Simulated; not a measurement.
# Be4Se4, r2SCAN: a self-consistent calculation at fixed positions

Program: an electronic-structure code (development build), plane waves with its own PAW datasets. The cell is a crystal's, with a point defect. It was generated, and needn't be a real material.

## Input

Lengths are in Å, energies in eV and positions fractional. Keys for the starting density, mixing and convergence are left out.

```yaml
crystal:
  lattice:
    - [-2.608044, 5.14252, 2.538026]
    - [2.634139, -2.601671, 5.162969]
    - [2.602931, 2.569056, -0.000704]
  atoms:
    - { symbol: Be, position: [0.963135, 0.99318, 0.005801] }
    - { symbol: Be, position: [0.974241, 0.514922, 0.478271] }
    - { symbol: Se, position: [0.537577, 0.706029, 0.704014] }
    - { symbol: Be, position: [0.531885, 0.283714, 0.257799] }
    - { symbol: Se, position: [0.136919, 0.183676, 0.3989] }
    - { symbol: Be, position: [0.143786, 0.717778, 0.946849] }
    - { symbol: Se, position: [0.635809, 0.951897, 0.219378] }
    - { symbol: Se, position: [0.642355, 0.437415, 0.65917] }
kpoints:
  mp_grid: { grid: [3, 3, 5], shift: [0.0, 0.0, 0.0] }
magnetization:
  spin_polarized: false
scf:
  occupations: { method: fermi_dirac }
  lower_state_search: "off"
hamiltonian:
  pseudopotentials: { kind: paw }
  xc: r2scan
basis:
  ecutwfc: 500
```

## Result

- Free energy: -22279.8303 eV per cell, -2784.9788 eV per atom (its zero depends on the PAW datasets)
- Energy extrapolated to zero smearing: -22279.7705 eV per cell
- Valence electrons: 72
- k-points at the start of the run: 23
- Spin: not polarised

Electrons near each atom are the smooth valence density's integral over a sphere (radii in Å: Be 1.31, Se 1.40). The spheres may overlap, only waves up to 11 Å⁻¹ are summed, and the values aren't ionic charges.

| Atom | Electrons |
|---|---|
| Be 1 | 2.21 |
| Be 2 | 2.01 |
| Se 3 | 15.95 |
| Be 4 | 2.25 |
| Se 5 | 15.08 |
| Be 6 | 1.56 |
| Se 7 | 15.49 |
| Se 8 | 16.06 |

Long-wave Fourier components of the smooth valence density, as its integral over the cell times exp(-iG·r), in electrons:

| h k l | d, Å | Re | Im |
|---|---|---|---|
| 0 1 0 | 6.240 | 1.86 | -0.36 |
| 1 0 0 | 5.942 | -20.4 | 14.0 |
| 1 -1 0 | 4.775 | 16.8 | 13.3 |
| 1 1 0 | 3.948 | -3.75 | -21.4 |
| 0 0 1 | 3.506 | -16.5 | 1.83 |
| 1 0 1 | 3.485 | -6.63 | -10.7 |
| 0 1 1 | 3.139 | -4.24 | -16.0 |
| 0 2 0 | 3.120 | 0.11 | -0.06 |
| 1 -1 1 | 3.110 | -0.84 | 8.39 |
| 1 -2 0 | 3.005 | 10.4 | 25.6 |
| 0 1 -1 | 2.981 | 15.5 | 32.3 |
| 1 1 1 | 2.979 | 12.8 | 35.5 |
| 2 0 0 | 2.971 | 5.58 | -37.3 |
| 2 -1 0 | 2.903 | 3.06 | -14.0 |

This state isn't known to be the ground state.
